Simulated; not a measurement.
# Mn8Zr4, r2SCAN: a self-consistent calculation at fixed positions

Program: an electronic-structure code (development build), plane waves with its own PAW datasets. The cell is a known structure type with other elements put in, then strained and with its atoms displaced. It was generated, and needn't be a real material.

## Input

Lengths are in Å, energies in eV and positions fractional. Keys for the starting density, mixing and convergence are left out.

```yaml
crystal:
  lattice:
    - [2.640104, 4.592874, -0.070944]
    - [-2.781487, 4.674502, 0.01284]
    - [-0.135558, -0.054276, 8.863549]
  atoms:
    - { symbol: Mn, position: [0.79255, 0.894982, 0.23303] }
    - { symbol: Mn, position: [0.21883, 0.675011, 0.74382] }
    - { symbol: Mn, position: [0.314672, 0.862383, 0.236108] }
    - { symbol: Mn, position: [0.189734, 0.148249, 0.738096] }
    - { symbol: Mn, position: [0.864363, 0.340987, 0.260112] }
    - { symbol: Mn, position: [0.693945, 0.13085, 0.740785] }
    - { symbol: Mn, position: [0.025476, 0.942795, 0.987823] }
    - { symbol: Mn, position: [0.028529, 0.981289, 0.4825] }
    - { symbol: Zr, position: [0.309664, 0.311963, 0.076548] }
    - { symbol: Zr, position: [0.683591, 0.615471, 0.563808] }
    - { symbol: Zr, position: [0.327947, 0.331312, 0.445297] }
    - { symbol: Zr, position: [0.720282, 0.618806, 0.940083] }
kpoints:
  mp_grid: { grid: [4, 4, 2], shift: [0.0, 0.5, 0.5] }
magnetization:
  spin_polarized: false
scf:
  occupations: { method: fermi_dirac }
  lower_state_search: "off"
hamiltonian:
  pseudopotentials: { kind: paw }
  xc: r2scan
basis:
  ecutwfc: 500
```

## Result

- Free energy: -48002.7724 eV per cell, -4000.2310 eV per atom (its zero depends on the PAW datasets)
- Energy extrapolated to zero smearing: -48002.4331 eV per cell
- Valence electrons: 168
- k-points at the start of the run: 16
- Spin: not polarised

Electrons near each atom are the smooth valence density's integral over a sphere (radii in Å: Mn 1.40, Zr 1.40). The spheres may overlap, only waves up to 11 Å⁻¹ are summed, and the values aren't ionic charges.

| Atom | Electrons |
|---|---|
| Mn 1 | 14.39 |
| Mn 2 | 14.39 |
| Mn 3 | 14.42 |
| Mn 4 | 14.35 |
| Mn 5 | 14.40 |
| Mn 6 | 14.31 |
| Mn 7 | 14.39 |
| Mn 8 | 14.38 |
| Zr 9 | 9.87 |
| Zr 10 | 9.81 |
| Zr 11 | 9.81 |
| Zr 12 | 9.79 |

Long-wave Fourier components of the smooth valence density, as its integral over the cell times exp(-iG·r), in electrons:

| h k l | d, Å | Re | Im |
|---|---|---|---|
| 0 0 1 | 8.860 | -1.05 | -0.84 |
| 0 1 0 | 4.740 | 26.2 | 0.58 |
| 1 1 0 | 4.632 | 20.4 | -4.06 |
| 1 0 0 | 4.615 | 22.3 | -5.79 |
| 0 0 2 | 4.430 | -26.6 | -4.79 |
| 0 1 1 | 4.216 | 6.01 | 3.03 |
| 1 0 -1 | 4.150 | -8.12 | 4.56 |
| 0 1 -1 | 4.145 | -2.57 | 9.28 |
| 1 1 -1 | 4.127 | 6.08 | -2.52 |
| 1 1 1 | 4.083 | -12.9 | 9.13 |
| 1 0 1 | 4.039 | 11.8 | -2.17 |
| 0 1 2 | 3.270 | -7.93 | 3.71 |
| 1 0 -2 | 3.250 | 9.22 | -6.61 |
| 1 1 -2 | 3.223 | -0.71 | -1.75 |

This state isn't known to be the ground state.
